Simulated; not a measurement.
# S4Pt2Rh2, a composed functional: a self-consistent calculation at fixed positions

Program: an electronic-structure code (development build), plane waves with its own PAW datasets. The cell is a known structure type with other elements put in, then strained and with its atoms displaced. It was generated, and needn't be a real material.

## Input

Lengths are in Å, energies in eV and positions fractional. Keys for the starting density, mixing and convergence are left out.

```yaml
crystal:
  lattice:
    - [4.219987, -0.161752, -0.079012]
    - [-0.161752, 4.01729, -0.015898]
    - [-0.158613, -0.031915, 8.477112]
  atoms:
    - { symbol: S, position: [0.72346, 0.300388, 0.481869] }
    - { symbol: S, position: [0.223454, 0.760548, 0.485587] }
    - { symbol: S, position: [0.22548, 0.270121, 0.136983] }
    - { symbol: S, position: [0.779106, 0.757788, 0.851448] }
    - { symbol: Pt, position: [0.264672, 0.203917, 0.832407] }
    - { symbol: Pt, position: [0.738772, 0.723357, 0.20411] }
    - { symbol: Rh, position: [0.24484, 0.300634, 0.389976] }
    - { symbol: Rh, position: [0.758261, 0.715838, 0.597276] }
kpoints:
  mp_grid: { grid: [4, 5, 2], shift: [0.0, 0.0, 0.5] }
magnetization:
  spin_polarized: false
scf:
  occupations: { method: fermi_dirac }
  lower_state_search: "off"
hamiltonian:
  pseudopotentials: { kind: paw }
  xc:
    exchange: { pbe: { weight: 1.0, kappa: 0.64, mu: 0.2546 } }
    correlation: pbe
basis:
  ecutwfc: 420
```

## Result

- Free energy: -41604.5323 eV per cell, -5200.5665 eV per atom (its zero depends on the PAW datasets)
- Energy extrapolated to zero smearing: -41604.4300 eV per cell
- Valence electrons: 94
- k-points at the start of the run: 20
- Spin: not polarised

Electrons near each atom are the smooth valence density's integral over a sphere (radii in Å: S 1.32, Pt 1.40, Rh 1.40). The spheres may overlap, only waves up to 11 Å⁻¹ are summed, and the values aren't ionic charges.

| Atom | Electrons |
|---|---|
| S 1 | 6.36 |
| S 2 | 6.08 |
| S 3 | 5.30 |
| S 4 | 5.27 |
| Pt 5 | 16.61 |
| Pt 6 | 16.60 |
| Rh 7 | 17.22 |
| Rh 8 | 17.15 |

Long-wave Fourier components of the smooth valence density, as its integral over the cell times exp(-iG·r), in electrons:

| h k l | d, Å | Re | Im |
|---|---|---|---|
| 0 0 1 | 8.472 | -16.1 | -3.36 |
| 0 0 2 | 4.236 | -5.65 | 6.37 |
| 1 0 0 | 4.208 | 0.18 | 0.01 |
| 0 1 0 | 4.008 | -6.43 | 0.98 |
| 1 0 -1 | 3.827 | -4.14 | -3.64 |
| 1 0 1 | 3.713 | 2.19 | -3.36 |
| 0 1 -1 | 3.637 | 4.01 | -10.3 |
| 0 1 1 | 3.609 | 9.84 | 2.98 |
| 1 0 -2 | 3.044 | -29.8 | -1.72 |
| 1 -1 0 | 3.023 | 41.5 | -5.78 |
| 1 0 2 | 2.930 | 31.4 | -2.82 |
| 0 1 -2 | 2.926 | -31.2 | -4.93 |
| 0 1 2 | 2.897 | 27.0 | 0.60 |
| 1 -1 -1 | 2.865 | -7.48 | 0.64 |

This state isn't known to be the ground state.
